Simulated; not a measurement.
# Ba3Cr2O8, a composed functional: a self-consistent calculation at fixed positions

Program: an electronic-structure code (development build), plane waves with its own PAW datasets. The cell is disordered. It was generated, and needn't be a real material.

## Input

Lengths are in Å, energies in eV and positions fractional. Keys for the starting density, mixing and convergence are left out.

```yaml
crystal:
  lattice:
    - [5.680791, 1.510594, -0.2113]
    - [0.026908, 4.927073, -1.07321]
    - [0.283455, -0.603993, 7.622735]
  atoms:
    - { symbol: Ba, position: [0.08427, 0.429902, 0.021451] }
    - { symbol: Ba, position: [0.232388, 0.735483, 0.698173] }
    - { symbol: Ba, position: [0.094369, 0.081833, 0.358352] }
    - { symbol: Cr, position: [0.766485, 0.569157, 0.660723] }
    - { symbol: Cr, position: [0.539099, 0.702358, 0.032744] }
    - { symbol: O, position: [0.717611, 0.549379, 0.254355] }
    - { symbol: O, position: [0.646591, 0.24467, 0.27323] }
    - { symbol: O, position: [0.491133, 0.229347, 0.459986] }
    - { symbol: O, position: [0.54361, 0.116378, 0.993303] }
    - { symbol: O, position: [0.575199, 0.045469, 0.756152] }
    - { symbol: O, position: [0.435372, 0.573068, 0.362679] }
    - { symbol: O, position: [0.643531, 0.870674, 0.430676] }
    - { symbol: O, position: [0.808482, 0.977044, 0.085863] }
kpoints:
  mp_grid: { grid: [3, 4, 3], shift: [0.5, 0.0, 0.5] }
magnetization:
  spin_polarized: false
scf:
  occupations: { method: gaussian, width: 0.0746 }
  lower_state_search: "off"
hamiltonian:
  pseudopotentials: { kind: paw }
  xc: { exchange: b88, correlation: lda }
basis:
  ecutwfc: 420
```

## Result

- Free energy: -29515.0060 eV per cell, -2270.3851 eV per atom (its zero depends on the PAW datasets)
- Energy extrapolated to zero smearing: -29514.9777 eV per cell
- Valence electrons: 106
- k-points at the start of the run: 19
- Spin: not polarised

Electrons near each atom are the smooth valence density's integral over a sphere (radii in Å: Ba 1.40, Cr 1.40, O 0.95). The spheres may overlap, only waves up to 11 Å⁻¹ are summed, and the values aren't ionic charges.

| Atom | Electrons |
|---|---|
| Ba 1 | 7.48 |
| Ba 2 | 7.51 |
| Ba 3 | 7.47 |
| Cr 4 | 12.93 |
| Cr 5 | 13.01 |
| O 6 | 5.54 |
| O 7 | 5.45 |
| O 8 | 5.48 |
| O 9 | 5.45 |
| O 10 | 5.41 |
| O 11 | 5.52 |
| O 12 | 5.42 |
| O 13 | 5.54 |

Long-wave Fourier components of the smooth valence density, as its integral over the cell times exp(-iG·r), in electrons:

| h k l | d, Å | Re | Im |
|---|---|---|---|
| 0 0 1 | 7.312 | 1.50 | -7.84 |
| 1 0 0 | 5.663 | -24.7 | 21.5 |
| 0 1 0 | 4.649 | -5.79 | 9.63 |
| 1 0 1 | 4.615 | 1.20 | 4.55 |
| 0 1 -1 | 4.580 | 11.1 | 6.39 |
| 1 0 -1 | 4.352 | -4.25 | -3.34 |
| 1 1 0 | 4.189 | -5.67 | -7.76 |
| 1 1 -1 | 4.039 | -4.33 | 11.0 |
| 0 0 2 | 3.656 | 4.31 | -4.16 |
| 0 1 1 | 3.486 | -4.29 | 1.72 |
| 0 1 -2 | 3.401 | -5.54 | -7.42 |
| 1 1 1 | 3.332 | -3.26 | -9.98 |
| 1 -1 1 | 3.221 | 3.93 | 4.49 |
| 1 -1 0 | 3.196 | 1.54 | 1.72 |

This state isn't known to be the ground state.
